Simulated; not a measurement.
# Pd2NdSi2, PBE +U: a self-consistent calculation at fixed positions

Program: an electronic-structure code (development build), plane waves with its own PAW datasets. The cell is strained, with displaced atoms. It was generated, and needn't be a real material.

## Input

Lengths are in Å, energies in eV and positions fractional. Keys for the starting density, mixing and convergence are left out.

```yaml
crystal:
  lattice:
    - [-0.003492, 4.187448, -0.008722]
    - [4.210698, -0.003492, -0.002223]
    - [2.106218, 2.102241, -5.008492]
  atoms:
    - { symbol: Pd, position: [0.746005, 0.276503, 0.496291], spin: 1.0 }
    - { symbol: Pd, position: [0.212392, 0.7588, 0.483344], spin: 1.0 }
    - { symbol: Nd, position: [0.937657, 0.996776, 0.001833], spin: 3.0 }
    - { symbol: Si, position: [0.34367, 0.350971, 0.263371], spin: 0.0 }
    - { symbol: Si, position: [0.628294, 0.617973, 0.785207], spin: 0.0 }
kpoints:
  mp_grid: { grid: [5, 5, 4], shift: [0.0, 0.0, 0.0] }
magnetization:
  spin_polarized: true
scf:
  occupations: { method: fermi_dirac }
hamiltonian:
  pseudopotentials: { kind: paw }
  xc: pbe
  hubbard:
    projectors: all-electron-ortho-atomic
    sites: [{ species: Nd, l: f, u_eff: 4.73 }]
basis:
  ecutwfc: 420
```

## Result

- Free energy: -22551.7215 eV per cell, -4510.3443 eV per atom (its zero depends on the PAW datasets)
- Energy extrapolated to zero smearing: -22551.6778 eV per cell
- Valence electrons: 58
- k-points at the start of the run: 51
- Spin: collinear
- Total spin moment of the cell: about 3.1 μB

Electrons near each atom are the smooth valence density's integral over a sphere (radii in Å: Pd 1.40, Nd 1.40, Si 1.40). The spheres may overlap, only waves up to 11 Å⁻¹ are summed, and the values aren't ionic charges. The spin moments are the program's own, from other spheres that don't overlap.

| Atom | Electrons | Spin moment, μB |
|---|---|---|
| Pd 1 | 17.55 | 0.01 |
| Pd 2 | 17.59 | 0.01 |
| Nd 3 | 11.49 | 3.01 |
| Si 4 | 3.85 | -0.01 |
| Si 5 | 3.59 | -0.01 |

Eigenvalues of the Hubbard occupation matrices (spin up; spin down):

- Nd 3 4f: 0.01 0.01 0.01 0.02 1.00 1.00 1.00; 0.00 0.00 0.01 0.01 0.01 0.01 0.01

Long-wave Fourier components of the smooth valence density, as its integral over the cell times exp(-iG·r), in electrons:

| h k l | d, Å | Re | Im |
|---|---|---|---|
| 0 0 1 | 5.003 | -19.8 | -2.13 |
| 0 1 1 | 3.882 | 8.18 | 0.11 |
| 0 1 0 | 3.880 | 4.49 | 0.10 |
| 1 0 1 | 3.869 | 0.85 | 2.60 |
| 1 0 0 | 3.857 | 8.37 | 3.45 |
| 1 -1 0 | 2.972 | -14.4 | -3.27 |
| 1 1 1 | 2.967 | -14.7 | 0.65 |
| 0 1 2 | 2.616 | 3.20 | -0.20 |
| 1 0 2 | 2.614 | 9.28 | 2.77 |
| 0 1 -1 | 2.613 | 6.47 | 0.34 |
| 1 0 -1 | 2.604 | 4.44 | 2.21 |
| 1 -1 1 | 2.557 | 24.1 | 7.80 |
| 1 1 2 | 2.556 | 24.4 | 4.73 |
| 1 -1 -1 | 2.553 | 24.5 | 5.47 |

This state isn't known to be the ground state. An open f shell has many self-consistent states, and a run often ends in a higher one.
